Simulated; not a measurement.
# Rb2Au2Te2, r2SCAN: a self-consistent calculation at fixed positions

Program: an electronic-structure code (development build), plane waves with its own PAW datasets. The cell is a known structure type with other elements put in, then strained and with its atoms displaced. It was generated, and needn't be a real material.

## Input

Lengths are in Å, energies in eV and positions fractional. Keys for the starting density, mixing and convergence are left out.

```yaml
crystal:
  lattice:
    - [6.106928, -0.041194, 0.090481]
    - [-0.035331, 5.408048, -0.006138]
    - [0.104481, -0.008263, 6.726711]
  atoms:
    - { symbol: Rb, position: [0.259942, 0.503091, 0.69038] }
    - { symbol: Rb, position: [0.760079, 0.454149, 0.31689] }
    - { symbol: Au, position: [0.012597, 0.001168, 0.990703] }
    - { symbol: Au, position: [0.45255, 0.976357, 0.993895] }
    - { symbol: Te, position: [0.279003, 0.042017, 0.307185] }
    - { symbol: Te, position: [0.779369, 0.990793, 0.703919] }
kpoints:
  mp_grid: { grid: [3, 4, 3], shift: [0.5, 0.5, 0.5] }
magnetization:
  spin_polarized: false
scf:
  occupations: { method: gaussian, width: 0.1522 }
  lower_state_search: "off"
hamiltonian:
  pseudopotentials: { kind: paw }
  xc: r2scan
basis:
  ecutwfc: 500
```

## Result

- Free energy: -46876.3583 eV per cell, -7812.7264 eV per atom (its zero depends on the PAW datasets)
- Energy extrapolated to zero smearing: -46876.3583 eV per cell
- Valence electrons: 88
- k-points at the start of the run: 18
- Spin: not polarised

Electrons near each atom are the smooth valence density's integral over a sphere (radii in Å: Rb 1.40, Au 1.40, Te 1.40). The spheres may overlap, only waves up to 11 Å⁻¹ are summed, and the values aren't ionic charges.

| Atom | Electrons |
|---|---|
| Rb 1 | 7.46 |
| Rb 2 | 7.45 |
| Au 3 | 17.99 |
| Au 4 | 18.04 |
| Te 5 | 14.33 |
| Te 6 | 14.24 |

Long-wave Fourier components of the smooth valence density, as the integral over the cell of the density times exp(-iG·r), in electrons:

| h k l | d, Å | Re | Im |
|---|---|---|---|
| 0 0 1 | 6.724 | 19.5 | 2.10 |
| 1 0 0 | 6.104 | 0.72 | -6.26 |
| 0 1 0 | 5.408 | 45.4 | -2.20 |
| 1 0 1 | 4.590 | -11.1 | -1.19 |
| 1 0 -1 | 4.453 | 12.4 | -8.98 |
| 0 1 -1 | 4.218 | 31.4 | 1.85 |
| 0 1 1 | 4.210 | 20.8 | 5.30 |
| 1 -1 0 | 4.075 | 2.19 | -3.16 |
| 1 1 0 | 4.021 | -0.48 | -6.27 |
| 1 -1 1 | 3.519 | -28.8 | 1.60 |
| 1 1 1 | 3.480 | -25.7 | -1.06 |
| 1 -1 -1 | 3.452 | 27.8 | -5.61 |
| 1 1 -1 | 3.424 | 29.0 | -11.4 |
| 0 0 2 | 3.362 | 2.42 | 4.01 |

This state isn't known to be the ground state.
